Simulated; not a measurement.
# TiAu, PBE: a self-consistent calculation at fixed positions

Program: an electronic-structure code (development build), plane waves with its own PAW datasets. The cell is a known structure type with other elements put in, then strained and with its atoms displaced. It was generated, and needn't be a real material.

## Input

Lengths are in Å, energies in eV and positions fractional. Keys for the starting density, mixing and convergence are left out.

```yaml
crystal:
  lattice:
    - [0.065723, 2.4243, 2.474249]
    - [2.303192, 0.151454, 2.388518]
    - [2.3919, 2.427277, 0.062746]
  atoms:
    - { symbol: Ti, position: [0.99149, 0.004412, 0.006199] }
    - { symbol: Au, position: [0.491248, 0.502165, 0.496312] }
kpoints:
  mp_grid: { grid: [7, 7, 7], shift: [0.0, 0.5, 0.5] }
magnetization:
  spin_polarized: false
scf:
  occupations: { method: fermi_dirac }
  lower_state_search: "off"
hamiltonian:
  pseudopotentials: { kind: paw }
  xc: pbe
basis:
  ecutwfc: 420
```

## Result

- Free energy: -15645.8610 eV per cell, -7822.9305 eV per atom (its zero depends on the PAW datasets)
- Energy extrapolated to zero smearing: -15645.8289 eV per cell
- Valence electrons: 31
- k-points at the start of the run: 172
- Spin: not polarised

Electrons near each atom are the smooth valence density's integral over a sphere (radii in Å: Ti 1.40, Au 1.40). The spheres may overlap, only waves up to 11 Å⁻¹ are summed, and the values aren't ionic charges.

| Atom | Electrons |
|---|---|
| Ti 1 | 12.22 |
| Au 2 | 18.76 |

Long-wave Fourier components of the smooth valence density, as its integral over the cell times exp(-iG·r), in electrons:

| h k l | d, Å | Re | Im |
|---|---|---|---|
| 1 1 1 | 2.825 | -3.98 | -0.81 |
| 0 0 1 | 2.730 | -3.85 | -0.52 |
| 1 0 0 | 2.719 | -3.82 | -0.22 |
| 0 1 0 | 2.592 | -3.61 | -0.04 |
| 1 1 0 | 2.396 | 15.1 | 0.53 |
| 1 0 1 | 2.343 | 14.7 | 0.78 |
| 0 1 1 | 2.311 | 14.5 | -0.30 |
| 2 1 1 | 1.731 | 9.18 | 0.79 |
| 1 1 2 | 1.703 | 8.91 | 0.25 |
| 1 0 -1 | 1.674 | 8.61 | 0.50 |
| 1 2 1 | 1.653 | 8.40 | 0.10 |
| 0 1 -1 | 1.625 | 8.11 | -0.13 |
| 1 -1 0 | 1.593 | 7.74 | 0.57 |
| 2 2 1 | 1.467 | -0.57 | -0.34 |

This state isn't known to be the ground state.
